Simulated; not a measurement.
# S3Mg3LiCoO2, a composed functional: a self-consistent calculation at fixed positions

Program: an electronic-structure code (development build), plane waves with its own PAW datasets. The cell is a stack of two films. It was generated, and needn't be a real material.

## Input

Lengths are in Å, energies in eV and positions fractional. Keys for the starting density, mixing and convergence are left out.

```yaml
crystal:
  lattice:
    - [4.239639, 0.003632, -0.004409]
    - [-1.292209, 2.916057, -0.004298]
    - [-0.011631, -0.021856, 11.254875]
  atoms:
    - { symbol: S, position: [0.918019, 0.283898, 0.057005], spin: 0.0 }
    - { symbol: S, position: [0.24828, 0.947825, 0.303953], spin: 0.0 }
    - { symbol: S, position: [0.568472, 0.583619, 0.549026], spin: 0.0 }
    - { symbol: Mg, position: [0.588959, 0.631717, 0.182072], spin: 0.0 }
    - { symbol: Mg, position: [0.910382, 0.28638, 0.423552], spin: 0.0 }
    - { symbol: Mg, position: [0.254186, 0.950905, 0.664155], spin: 0.0 }
    - { symbol: Li, position: [0.330192, 0.096443, 0.897877], spin: 0.0 }
    - { symbol: Co, position: [0.858225, 0.372619, 0.782076], spin: 3.0 }
    - { symbol: O, position: [0.019046, 0.469396, 0.948326], spin: 0.0 }
    - { symbol: O, position: [0.600412, 0.749051, 0.843565], spin: 0.0 }
kpoints:
  mp_grid: { grid: [5, 6, 2], shift: [0.0, 0.0, 0.5] }
magnetization:
  spin_polarized: true
scf:
  occupations: { method: gaussian, width: 0.2033 }
hamiltonian:
  pseudopotentials: { kind: paw }
  xc: { exchange: r2scan, correlation: pbe }
basis:
  ecutwfc: 500
```

## Result

- Free energy: -14971.8968 eV per cell, -1497.1897 eV per atom (its zero depends on the PAW datasets)
- Energy extrapolated to zero smearing: -14971.8781 eV per cell
- Valence electrons: 80
- k-points at the start of the run: 30
- Spin: collinear
- Total spin moment of the cell: about 2.2 μB

Electrons near each atom are the smooth valence density's integral over a sphere (radii in Å: S 1.32, Mg 1.40, Li 1.40, Co 1.39, O 0.95). The spheres may overlap, only waves up to 11 Å⁻¹ are summed, and the values aren't ionic charges. The spin moments are the program's own, from other spheres that don't overlap.

| Atom | Electrons | Spin moment, μB |
|---|---|---|
| S 1 | 7.25 | 0.01 |
| S 2 | 5.55 | 0.00 |
| S 3 | 5.56 | -0.01 |
| Mg 4 | 9.06 | 0.00 |
| Mg 5 | 9.05 | 0.00 |
| Mg 6 | 9.25 | -0.05 |
| Li 7 | 3.44 | 0.00 |
| Co 8 | 16.76 | 2.03 |
| O 9 | 6.24 | 0.06 |
| O 10 | 5.66 | 0.14 |

Long-wave Fourier components of the smooth valence density, as its integral over the cell times exp(-iG·r), in electrons:

| h k l | d, Å | Re | Im |
|---|---|---|---|
| 0 0 1 | 11.255 | 2.98 | 14.2 |
| 0 0 2 | 5.627 | -12.4 | 6.82 |
| 1 0 0 | 3.878 | 8.09 | 11.3 |
| 0 0 3 | 3.752 | -8.92 | -7.93 |
| 1 0 -1 | 3.670 | 3.62 | -1.55 |
| 1 0 1 | 3.662 | -1.83 | 11.8 |
| 1 0 -2 | 3.198 | 11.9 | -14.7 |
| 1 0 2 | 3.188 | -3.11 | 7.77 |
| 1 -1 0 | 2.981 | -14.2 | 1.75 |
| 0 1 0 | 2.917 | -11.4 | -5.94 |
| 1 -1 1 | 2.883 | 6.60 | -11.1 |
| 1 -1 -1 | 2.881 | -6.61 | 18.4 |
| 0 1 -1 | 2.826 | -12.6 | 3.41 |
| 0 1 1 | 2.821 | -2.61 | 1.87 |

This state isn't known to be the ground state.
